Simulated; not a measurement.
# Cm2O2, PBE: a self-consistent calculation at fixed positions

Program: an electronic-structure code (development build), plane waves with its own PAW datasets. The cell is strained, with displaced atoms. It was generated, and needn't be a real material.

## Input

Lengths are in Å, energies in eV and positions fractional. Keys for the starting density, mixing and convergence are left out.

```yaml
crystal:
  lattice:
    - [-2.566869, -0.005059, 2.564886]
    - [2.56395, -0.000428, 2.561967]
    - [0.004631, 5.127339, -0.005486]
  atoms:
    - { symbol: Cm, position: [0.000536, 0.006892, 0.004677] }
    - { symbol: Cm, position: [0.493143, 0.502996, 0.51051] }
    - { symbol: O, position: [0.994037, 0.014532, 0.505303] }
    - { symbol: O, position: [0.523603, 0.500313, 0.003532] }
kpoints:
  mp_grid: { grid: [5, 5, 4], shift: [0.0, 0.5, 0.0] }
magnetization:
  spin_polarized: false
scf:
  occupations: { method: fermi_dirac }
  lower_state_search: "off"
hamiltonian:
  pseudopotentials: { kind: paw }
  xc: pbe
basis:
  ecutwfc: 420
```

## Result

- Free energy: -33520.2466 eV per cell, -8380.0617 eV per atom (its zero depends on the PAW datasets)
- Energy extrapolated to zero smearing: -33519.7398 eV per cell
- Valence electrons: 48
- k-points at the start of the run: 51
- Spin: not polarised

Electrons near each atom are the smooth valence density's integral over a sphere (radii in Å: Cm 1.40, O 0.95). The spheres may overlap, only waves up to 11 Å⁻¹ are summed, and the values aren't ionic charges.

| Atom | Electrons |
|---|---|
| Cm 1 | 15.50 |
| Cm 2 | 15.50 |
| O 3 | 5.57 |
| O 4 | 5.57 |

Long-wave Fourier components of the smooth valence density, as the integral over the cell of the density times exp(-iG·r), in electrons:

| h k l | d, Å | Re | Im |
|---|---|---|---|
| 0 0 1 | 5.127 | 0.03 | 0.58 |
| 1 0 0 | 3.629 | 0.06 | 0.38 |
| 0 1 0 | 3.625 | -0.03 | -0.72 |
| 1 0 -1 | 2.966 | 10.2 | 1.53 |
| 0 1 -1 | 2.960 | 10.2 | 0.48 |
| 0 1 1 | 2.959 | 10.2 | -0.84 |
| 1 0 1 | 2.958 | 10.3 | 0.20 |
| 1 -1 0 | 2.565 | 24.0 | 0.75 |
| 0 0 2 | 2.564 | 24.0 | -1.98 |
| 1 1 0 | 2.563 | 24.0 | -0.99 |
| 1 -1 -1 | 2.296 | 0.06 | -1.42 |
| 1 1 -1 | 2.295 | 0.00 | -1.13 |
| 1 -1 1 | 2.293 | -0.03 | -0.84 |
| 1 1 1 | 2.291 | -0.05 | -0.54 |

This state isn't known to be the ground state. Spin polarisation was switched off, and a magnetic state may lie much lower.
